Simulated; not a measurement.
# Pd5I2Mn, a composed functional: a self-consistent calculation at fixed positions

Program: an electronic-structure code (development build), plane waves with its own PAW datasets. The cell is disordered. It was generated, and needn't be a real material.

## Input

Lengths are in Å, energies in eV and positions fractional. Keys for the starting density, mixing and convergence are left out.

```yaml
crystal:
  lattice:
    - [5.744553, -0.498824, -0.504591]
    - [-0.652526, 6.126466, 0.188563]
    - [1.321128, -1.418024, 4.740512]
  atoms:
    - { symbol: Pd, position: [0.785236, 0.999783, 0.351882] }
    - { symbol: I, position: [0.041095, 0.060286, 0.851155] }
    - { symbol: I, position: [0.488767, 0.28405, 0.726093] }
    - { symbol: Pd, position: [0.716585, 0.692666, 0.675208] }
    - { symbol: Pd, position: [0.09304, 0.48896, 0.744475] }
    - { symbol: Pd, position: [0.143679, 0.692572, 0.317379] }
    - { symbol: Pd, position: [0.746689, 0.379659, 0.167859] }
    - { symbol: Mn, position: [0.430435, 0.983017, 0.04355] }
kpoints:
  mp_grid: { grid: [3, 3, 4], shift: [0.0, 0.0, 0.5] }
magnetization:
  spin_polarized: false
scf:
  occupations: { method: fermi_dirac }
  lower_state_search: "off"
hamiltonian:
  pseudopotentials: { kind: paw }
  xc: { exchange: { slater: 0.1, b88: 0.9 }, correlation: pbesol }
basis:
  ecutwfc: 420
```

## Result

- Free energy: -53834.3452 eV per cell, -6729.2932 eV per atom (its zero depends on the PAW datasets)
- Energy extrapolated to zero smearing: -53834.1187 eV per cell
- Valence electrons: 139
- k-points at the start of the run: 18
- Spin: not polarised

Electrons near each atom are the smooth valence density's integral over a sphere (radii in Å: Pd 1.40, I 1.40, Mn 1.40). The spheres may overlap, only waves up to 11 Å⁻¹ are summed, and the values aren't ionic charges.

| Atom | Electrons |
|---|---|
| Pd 1 | 17.16 |
| I 2 | 15.15 |
| I 3 | 15.17 |
| Pd 4 | 17.27 |
| Pd 5 | 17.17 |
| Pd 6 | 17.11 |
| Pd 7 | 17.22 |
| Mn 8 | 14.12 |

Long-wave Fourier components of the smooth valence density, as its integral over the cell times exp(-iG·r), in electrons:

| h k l | d, Å | Re | Im |
|---|---|---|---|
| 0 1 0 | 5.863 | 0.85 | -0.16 |
| 1 0 0 | 5.610 | 10.3 | 15.2 |
| 0 0 1 | 4.866 | 3.20 | 10.2 |
| 1 -1 0 | 4.389 | -12.9 | -9.13 |
| 0 1 -1 | 4.298 | 1.13 | -3.01 |
| 1 0 1 | 3.995 | 4.47 | -9.93 |
| 1 -1 1 | 3.904 | -10.1 | 23.0 |
| 1 1 0 | 3.785 | -2.56 | 13.2 |
| 1 0 -1 | 3.423 | -15.6 | -7.96 |
| 0 1 1 | 3.361 | 16.9 | -25.9 |
| 1 1 -1 | 3.068 | -3.59 | 0.78 |
| 0 2 0 | 2.932 | 14.3 | -2.59 |
| 1 1 1 | 2.913 | 5.10 | -44.7 |
| 1 -1 -1 | 2.855 | -9.88 | -38.0 |

This state isn't known to be the ground state.
